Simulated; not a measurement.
# Sb2Tm6Ti, r2SCAN: a self-consistent calculation at fixed positions

Program: an electronic-structure code (development build), plane waves with its own PAW datasets. The cell is a known structure type with other elements put in, at an estimated volume. It was generated, and needn't be a real material.

## Input

Lengths are in Å, energies in eV and positions fractional. Keys for the starting density, mixing and convergence are left out.

```yaml
crystal:
  lattice:
    - [7.95854366, 0.0, 0.0]
    - [-3.97927133, 6.89230624, 0.0]
    - [0.0, 0.0, 4.09421606]
  atoms:
    - { symbol: Sb, position: [0.3333, 0.6667, 0.0] }
    - { symbol: Sb, position: [0.6667, 0.3333, 0.0] }
    - { symbol: Tm, position: [0.242, 0.0, 0.0] }
    - { symbol: Tm, position: [0.758, 0.758, 0.0] }
    - { symbol: Tm, position: [0.0, 0.242, 0.0] }
    - { symbol: Tm, position: [0.597, 0.0, 0.5] }
    - { symbol: Tm, position: [0.403, 0.403, 0.5] }
    - { symbol: Tm, position: [0.0, 0.597, 0.5] }
    - { symbol: Ti, position: [0.0, 0.0, 0.5] }
kpoints:
  mp_grid: { grid: [3, 3, 5], shift: [0.0, 0.0, 0.5] }
magnetization:
  spin_polarized: false
scf:
  occupations: { method: fermi_dirac, width: 0.0389 }
hamiltonian:
  pseudopotentials: { kind: paw }
  xc: r2scan
basis:
  ecutwfc: 500
```

## Result

- Free energy: -93037.3151 eV per cell, -10337.4795 eV per atom (its zero depends on the PAW datasets)
- Energy extrapolated to zero smearing: -93037.1469 eV per cell
- Valence electrons: 180
- k-points at the start of the run: 12
- Spin: not polarised

Electrons near each atom are the smooth valence density's integral over a sphere (radii in Å: Sb 1.40, Tm 1.40, Ti 1.40). The spheres may overlap, only waves up to 11 Å⁻¹ are summed, and the values aren't ionic charges.

| Atom | Electrons |
|---|---|
| Sb 1 | 13.42 |
| Sb 2 | 13.42 |
| Tm 3 | 21.01 |
| Tm 4 | 21.01 |
| Tm 5 | 21.01 |
| Tm 6 | 20.89 |
| Tm 7 | 20.89 |
| Tm 8 | 20.89 |
| Ti 9 | 11.00 |

Long-wave Fourier components of the smooth valence density, as its integral over the cell times exp(-iG·r), in electrons:

| h k l | d, Å | Re | Im |
|---|---|---|---|
| 1 0 0 | 6.892 | 7.19 | 0.00 |
| 0 1 0 | 6.892 | 7.19 | 0.00 |
| 1 -1 0 | 6.892 | 7.18 | 0.00 |
| 0 0 1 | 4.094 | 13.2 | 0.00 |
| 1 1 0 | 3.979 | -8.83 | 3.45 |
| 1 -2 0 | 3.979 | -8.83 | 3.45 |
| 2 -1 0 | 3.979 | -8.83 | -3.45 |
| 0 1 1 | 3.520 | 11.5 | 0.00 |
| 0 1 -1 | 3.520 | 11.5 | 0.00 |
| 1 0 1 | 3.520 | 11.5 | 0.00 |
| 1 0 -1 | 3.520 | 11.5 | 0.00 |
| 1 -1 1 | 3.520 | 11.5 | 0.00 |
| 1 -1 -1 | 3.520 | 11.5 | 0.00 |
| 2 0 0 | 3.446 | 9.91 | 0.00 |

This state isn't known to be the ground state.
